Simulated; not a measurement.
# Ba2Ru2, revPBE with spin-orbit coupling: a self-consistent calculation at fixed positions

Program: an electronic-structure code (development build), plane waves with its own PAW datasets. The cell is a known structure type with other elements put in, at an estimated volume. It was generated, and needn't be a real material.

## Input

Lengths are in Å, energies in eV and positions fractional. Keys for the starting density, mixing and convergence are left out.

```yaml
crystal:
  lattice:
    - [0.0, 2.79981144, 2.79981144]
    - [2.79981144, 0.0, 2.79981144]
    - [5.59962288, 5.59962288, 0.0]
  atoms:
    - { symbol: Ba, position: [0.0, 0.0, 0.0] }
    - { symbol: Ba, position: [0.0, 0.0, 0.5] }
    - { symbol: Ru, position: [0.5, 0.5, 0.25], spin: 2, spin_axis: [0.70711, 0.70711, 0.0] }
    - { symbol: Ru, position: [0.5, 0.5, 0.75], spin: 2, spin_axis: [0.70711, 0.70711, 0.0] }
kpoints:
  mp_grid: { grid: [6, 6, 3], shift: [0.0, 0.0, 0.0] }
magnetization:
  noncollinear: true
  spin_orbit: true
scf:
  occupations: { method: gaussian, width: 0.0228 }
hamiltonian:
  pseudopotentials: { kind: paw_fr }
  xc: revpbe
basis:
  ecutwfc: 420
```

## Result

- Free energy: -23687.1380 eV per cell, -5921.7845 eV per atom (its zero depends on the PAW datasets)
- Energy extrapolated to zero smearing: -23687.1363 eV per cell
- Valence electrons: 52
- k-points at the start of the run: 34
- Spin: spinor wavefunctions
- Total spin moment of the cell: about (0.1, 0.1, 0.0) μB

Electrons near each atom are the smooth valence density's integral over a sphere (radii in Å: Ba 1.40, Ru 1.40). The spheres may overlap, only waves up to 11 Å⁻¹ are summed, and the values aren't ionic charges. The spin moments are the program's own, under a smooth weight round each atom that overlaps its neighbours', so an atom can show some of a neighbour's spin and they needn't add up to the total.

| Atom | Electrons | Spin moment (x, y, z), μB |
|---|---|---|
| Ba 1 | 7.75 | 0.00, 0.00, 0.00 |
| Ba 2 | 7.75 | 0.00, 0.00, 0.00 |
| Ru 3 | 15.32 | 0.02, 0.02, 0.00 |
| Ru 4 | 15.32 | 0.02, 0.02, 0.00 |

Long-wave Fourier components of the smooth valence density, as its integral over the cell times exp(-iG·r), in electrons:

| h k l | d, Å | Re | Im |
|---|---|---|---|
| 0 1 0 | 3.233 | -13.0 | 0.00 |
| 0 0 2 | 3.233 | -13.0 | 0.00 |
| 1 0 0 | 3.233 | -13.0 | 0.00 |
| 1 1 2 | 3.233 | -13.0 | 0.00 |
| 0 1 2 | 2.800 | 24.2 | 0.00 |
| 1 0 2 | 2.800 | 24.2 | 0.00 |
| 1 1 0 | 2.800 | 24.2 | 0.00 |
| 0 1 -2 | 1.980 | 13.2 | 0.00 |
| 1 1 4 | 1.980 | 13.2 | 0.00 |
| 1 2 2 | 1.980 | 13.2 | 0.00 |
| 1 -1 0 | 1.980 | 13.2 | 0.00 |
| 2 1 2 | 1.980 | 13.2 | 0.00 |
| 1 0 -2 | 1.980 | 13.2 | 0.00 |
| 1 2 0 | 1.688 | -8.09 | 0.00 |

This state isn't known to be the ground state.
